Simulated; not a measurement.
# Se4Mn2Y2, PBE: a self-consistent calculation at fixed positions

Program: an electronic-structure code (development build), plane waves with its own PAW datasets. The cell is a known structure type with other elements put in, then strained and with its atoms displaced. It was generated, and needn't be a real material.

## Input

Lengths are in Å, energies in eV and positions fractional. Keys for the starting density, mixing and convergence are left out.

```yaml
crystal:
  lattice:
    - [0.004204, 6.071818, 0.002767]
    - [6.092226, 0.004204, 0.002887]
    - [3.045457, 3.035368, -5.825327]
  atoms:
    - { symbol: Se, position: [0.385632, 0.402702, 0.751343] }
    - { symbol: Se, position: [0.663644, 0.128566, 0.230646] }
    - { symbol: Se, position: [0.869516, 0.886372, 0.754968] }
    - { symbol: Se, position: [0.110995, 0.603114, 0.261551] }
    - { symbol: Mn, position: [0.020798, 0.002644, 0.989669] }
    - { symbol: Mn, position: [0.727314, 0.217647, 0.525557] }
    - { symbol: "Y", position: [0.502535, 0.496473, 0.006157] }
    - { symbol: "Y", position: [0.224001, 0.743139, 0.513953] }
kpoints:
  mp_grid: { grid: [4, 4, 3], shift: [0.0, 0.5, 0.5] }
magnetization:
  spin_polarized: false
scf:
  occupations: { method: fermi_dirac }
  lower_state_search: "off"
hamiltonian:
  pseudopotentials: { kind: paw }
  xc: pbe
basis:
  ecutwfc: 420
```

## Result

- Free energy: -37373.6273 eV per cell, -4671.7034 eV per atom (its zero depends on the PAW datasets)
- Energy extrapolated to zero smearing: -37373.3604 eV per cell
- Valence electrons: 116
- k-points at the start of the run: 24
- Spin: not polarised

Electrons near each atom are the smooth valence density's integral over a sphere (radii in Å: Se 1.40, Mn 1.40, Y 1.40). The spheres may overlap, only waves up to 11 Å⁻¹ are summed, and the values aren't ionic charges.

| Atom | Electrons |
|---|---|
| Se 1 | 15.27 |
| Se 2 | 15.15 |
| Se 3 | 15.29 |
| Se 4 | 15.19 |
| Mn 5 | 14.13 |
| Mn 6 | 14.15 |
| Y 7 | 9.15 |
| Y 8 | 9.05 |

Long-wave Fourier components of the smooth valence density, as its integral over the cell times exp(-iG·r), in electrons:

| h k l | d, Å | Re | Im |
|---|---|---|---|
| 0 0 1 | 5.828 | 1.46 | 3.57 |
| 0 1 0 | 5.401 | 4.79 | -5.55 |
| 0 1 1 | 5.397 | 3.37 | 4.68 |
| 1 0 0 | 5.387 | 6.75 | 7.31 |
| 1 0 1 | 5.383 | 4.48 | -7.53 |
| 1 1 1 | 4.304 | 0.42 | -0.12 |
| 1 -1 0 | 4.298 | 0.17 | 4.55 |
| 1 1 0 | 3.464 | 37.5 | 50.0 |
| 1 1 2 | 3.460 | 31.0 | -47.2 |
| 1 -1 1 | 3.459 | 34.8 | 44.0 |
| 1 -1 -1 | 3.459 | 33.5 | -46.3 |
| 0 1 -1 | 3.277 | 6.04 | 1.32 |
| 0 1 2 | 3.275 | 3.27 | -6.20 |
| 1 0 -1 | 3.274 | 3.93 | -1.38 |

This state isn't known to be the ground state.
